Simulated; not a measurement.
# Bi, r2SCAN: a self-consistent calculation at fixed positions

Program: an electronic-structure code (development build), plane waves with its own PAW datasets. The cell is a known structure type with other elements put in, then strained and with its atoms displaced. It was generated, and needn't be a real material.

## Input

Lengths are in Å, energies in eV and positions fractional. Keys for the starting density, mixing and convergence are left out.

```yaml
crystal:
  lattice:
    - [-2.105226, 2.110592, 1.751924]
    - [2.0914, -2.116131, 1.741858]
    - [2.133372, 2.144277, -1.758651]
  atoms:
    - { symbol: Bi, position: [0.006944, 0.008567, 0.037503] }
kpoints:
  mp_grid: { grid: [7, 7, 6], shift: [0.5, 0.5, 0.5] }
magnetization:
  spin_polarized: false
scf:
  occupations: { method: fermi_dirac, width: 0.0281 }
  lower_state_search: "off"
hamiltonian:
  pseudopotentials: { kind: paw }
  xc: r2scan
basis:
  ecutwfc: 500
```

## Result

- Free energy: -12410.7953 eV per cell, -12410.7953 eV per atom (its zero depends on the PAW datasets)
- Energy extrapolated to zero smearing: -12410.7938 eV per cell
- Valence electrons: 15
- k-points at the start of the run: 147
- Spin: not polarised

Electrons near each atom are the smooth valence density's integral over a sphere (radii in Å: Bi 1.40). The spheres may overlap, only waves up to 11 Å⁻¹ are summed, and the values aren't ionic charges.

| Atom | Electrons |
|---|---|
| Bi 1 | 12.74 |

Long-wave Fourier components of the smooth valence density, as its integral over the cell times exp(-iG·r), in electrons:

| h k l | d, Å | Re | Im |
|---|---|---|---|
| 0 0 1 | 3.018 | 7.68 | -1.84 |
| 1 -1 0 | 2.978 | 7.80 | 0.08 |
| 0 1 -1 | 2.704 | 6.85 | 1.26 |
| 1 0 -1 | 2.703 | 6.83 | 1.33 |
| 1 0 0 | 2.696 | 6.93 | -0.30 |
| 0 1 0 | 2.682 | 6.88 | -0.37 |
| 1 -1 1 | 2.127 | 4.74 | -1.09 |
| 1 -1 -1 | 2.112 | 4.65 | 1.17 |
| 1 1 -1 | 1.747 | 3.29 | 0.46 |
| 0 1 -2 | 1.681 | 2.77 | 1.23 |
| 1 0 -2 | 1.676 | 2.74 | 1.25 |
| 1 0 1 | 1.672 | 2.87 | -0.82 |
| 0 1 1 | 1.665 | 2.83 | -0.84 |
| 2 -1 0 | 1.663 | 2.95 | -0.10 |

This state isn't known to be the ground state.
